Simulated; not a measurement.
# K15F16, PBEsol: a self-consistent calculation at fixed positions

Program: an electronic-structure code (development build), plane waves with its own PAW datasets. The cell is a crystal's, with a point defect. It was generated, and needn't be a real material.

## Input

Lengths are in Å, energies in eV and positions fractional. Keys for the starting density, mixing and convergence are left out.

```yaml
crystal:
  lattice:
    - [-5.40435057, 5.40435057, 5.40435057]
    - [5.40435057, -5.40435057, 5.40435057]
    - [5.40435057, 5.40435057, -5.40435057]
  atoms:
    - { symbol: K, position: [0.0, 0.25, 0.75] }
    - { symbol: K, position: [0.0, 0.5, 0.5] }
    - { symbol: K, position: [0.0, 0.75, 0.25] }
    - { symbol: K, position: [0.25, 0.0, 0.75] }
    - { symbol: K, position: [0.25, 0.25, 0.5] }
    - { symbol: K, position: [0.25, 0.5, 0.25] }
    - { symbol: K, position: [0.25, 0.75, 0.0] }
    - { symbol: K, position: [0.5, 0.0, 0.5] }
    - { symbol: K, position: [0.5, 0.25, 0.25] }
    - { symbol: K, position: [0.5, 0.5, 0.0] }
    - { symbol: K, position: [0.5, 0.75, 0.75] }
    - { symbol: K, position: [0.75, 0.0, 0.25] }
    - { symbol: K, position: [0.75, 0.25, 0.0] }
    - { symbol: K, position: [0.75, 0.5, 0.75] }
    - { symbol: K, position: [0.75, 0.75, 0.5] }
    - { symbol: F, position: [0.5, 0.5, 0.5] }
    - { symbol: F, position: [0.5, 0.75, 0.25] }
    - { symbol: F, position: [0.5, 0.0, 0.0] }
    - { symbol: F, position: [0.5, 0.25, 0.75] }
    - { symbol: F, position: [0.75, 0.5, 0.25] }
    - { symbol: F, position: [0.746856648, 0.746856648, 0.0], spin: 0.1667 }
    - { symbol: F, position: [0.746856648, 0.0, 0.746856648], spin: 0.1667 }
    - { symbol: F, position: [0.75, 0.25, 0.5] }
    - { symbol: F, position: [0.0, 0.5, 0.0] }
    - { symbol: F, position: [0.0, 0.746856648, 0.746856648], spin: 0.1667 }
    - { symbol: F, position: [0.0, 0.0, 0.5] }
    - { symbol: F, position: [0.0, 0.253143352, 0.253143352], spin: 0.1667 }
    - { symbol: F, position: [0.25, 0.5, 0.75] }
    - { symbol: F, position: [0.25, 0.75, 0.5] }
    - { symbol: F, position: [0.253143352, 0.0, 0.253143352], spin: 0.1667 }
    - { symbol: F, position: [0.253143352, 0.253143352, 0.0], spin: 0.1667 }
kpoints:
  mp_grid: { grid: [3, 3, 3], shift: [0.0, 0.0, 0.0] }
magnetization:
  spin_polarized: true
scf:
  occupations: { method: gaussian, width: 0.0174 }
hamiltonian:
  pseudopotentials: { kind: paw }
  xc: pbesol
basis:
  ecutwfc: 420
```

## Result

- Free energy: -35583.3315 eV per cell, -1147.8494 eV per atom (its zero depends on the PAW datasets)
- Energy extrapolated to zero smearing: -35583.3286 eV per cell
- Valence electrons: 247
- k-points at the start of the run: 4
- Spin: collinear

Electrons near each atom are the smooth valence density's integral over a sphere (radii in Å: K 1.40, F 0.96). The spheres may overlap, only waves up to 11 Å⁻¹ are summed, and the values aren't ionic charges. The spin moments are the program's own, from other spheres that don't overlap.

| Atom | Electrons | Spin moment, μB |
|---|---|---|
| K 1 | 7.86 | 0.00 |
| K 2 | 7.86 | 0.00 |
| K 3 | 7.86 | 0.00 |
| K 4 | 7.86 | 0.00 |
| K 5 | 7.86 | 0.00 |
| K 6 | 7.86 | 0.00 |
| K 7 | 7.86 | 0.00 |
| K 8 | 7.86 | 0.00 |
| K 9 | 7.86 | 0.00 |
| K 10 | 7.86 | 0.00 |
| K 11 | 7.86 | 0.00 |
| K 12 | 7.86 | 0.00 |
| K 13 | 7.86 | 0.00 |
| K 14 | 7.86 | 0.00 |
| K 15 | 7.86 | 0.00 |
| F 16 | 6.67 | 0.01 |
| F 17 | 6.67 | 0.01 |
| F 18 | 6.67 | 0.01 |
| F 19 | 6.67 | 0.01 |
| F 20 | 6.67 | 0.01 |
| F 21 | 6.61 | 0.15 |
| F 22 | 6.61 | 0.15 |
| F 23 | 6.67 | 0.01 |
| F 24 | 6.67 | 0.01 |
| F 25 | 6.61 | 0.15 |
| F 26 | 6.67 | 0.01 |
| F 27 | 6.61 | 0.15 |
| F 28 | 6.67 | 0.01 |
| F 29 | 6.67 | 0.01 |
| F 30 | 6.61 | 0.15 |
| F 31 | 6.61 | 0.15 |

Long-wave Fourier components of the smooth valence density, as its integral over the cell times exp(-iG·r), in electrons:

| h k l | d, Å | Re | Im |
|---|---|---|---|
| 0 0 1 | 7.643 | -8.46 | 0.00 |
| 0 1 0 | 7.643 | -8.46 | 0.00 |
| 0 1 -1 | 7.643 | -8.46 | 0.00 |
| 1 0 0 | 7.643 | -8.46 | 0.00 |
| 1 0 -1 | 7.643 | -8.46 | 0.00 |
| 1 -1 0 | 7.643 | -8.46 | 0.00 |
| 1 1 -1 | 5.404 | -7.22 | 0.00 |
| 1 -1 1 | 5.404 | -7.22 | 0.00 |
| 1 -1 -1 | 5.404 | -7.22 | 0.00 |
| 0 1 1 | 4.413 | -6.96 | 0.00 |
| 0 1 -2 | 4.413 | -6.96 | 0.00 |
| 0 2 -1 | 4.413 | -6.96 | 0.00 |
| 1 0 1 | 4.413 | -6.96 | 0.00 |
| 1 0 -2 | 4.413 | -6.96 | 0.00 |

This state isn't known to be the ground state.
